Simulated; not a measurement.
# LaN, a composed functional: a self-consistent calculation at fixed positions

Program: an electronic-structure code (development build), plane waves with its own PAW datasets. The cell is a known structure type with other elements put in, at an estimated volume. It was generated, and needn't be a real material.

## Input

Lengths are in Å, energies in eV and positions fractional. Keys for the starting density, mixing and convergence are left out.

```yaml
crystal:
  lattice:
    - [0.0, 2.651183, 2.651183]
    - [2.651183, 0.0, 2.651183]
    - [2.651183, 2.651183, 0.0]
  atoms:
    - { symbol: La, position: [0.5, 0.5, 0.5] }
    - { symbol: "N", position: [0.0, 0.0, 0.0] }
kpoints:
  mp_grid: { grid: [4, 4, 4], shift: [0, 0, 0] }
magnetization:
  spin_polarized: false
scf:
  occupations: { method: fermi_dirac, width: 0.0477 }
hamiltonian:
  pseudopotentials: { kind: paw }
  xc:
    exchange: hjs_pbesol
    correlation: pbesol
    exx: { coeff: 0.302, omega: 0.198 }
basis:
  ecutwfc: 420
```

## Result

The hybrid ran on the mesh above. Its free energy and density were then corrected to a 6×6×6 mesh, by adding the change that a PBEsol run showed between the two meshes.

- Free energy: -6578.4433 eV per cell, -3289.2216 eV per atom (its zero depends on the PAW datasets)
- Valence electrons: 16
- k-points at the start of the run: 8
- Spin: not polarised

Electrons near each atom are the smooth valence density's integral over a sphere (radii in Å: La 1.40, N 1.02). The spheres may overlap, only waves up to 11 Å⁻¹ are summed, and the values aren't ionic charges.

| Atom | Electrons |
|---|---|
| La 1 | 8.19 |
| N 2 | 4.76 |

Long-wave Fourier components of the smooth valence density, as its integral over the cell times exp(-iG·r), in electrons:

| h k l | d, Å | Re | Im |
|---|---|---|---|
| 0 0 1 | 3.061 | -0.53 | 0.00 |
| 0 1 0 | 3.061 | -0.53 | 0.00 |
| 1 0 0 | 3.061 | -0.53 | 0.00 |
| 1 1 1 | 3.061 | -0.53 | 0.00 |
| 0 1 1 | 2.651 | 6.37 | 0.00 |
| 1 0 1 | 2.651 | 6.37 | 0.00 |
| 1 1 0 | 2.651 | 6.37 | 0.00 |
| 0 1 -1 | 1.875 | 2.76 | 0.00 |
| 1 0 -1 | 1.875 | 2.76 | 0.00 |
| 1 1 2 | 1.875 | 2.76 | 0.00 |
| 1 -1 0 | 1.875 | 2.76 | 0.00 |
| 1 2 1 | 1.875 | 2.76 | 0.00 |
| 2 1 1 | 1.875 | 2.76 | 0.00 |
| 0 1 2 | 1.599 | 0.76 | 0.00 |

This state isn't known to be the ground state.
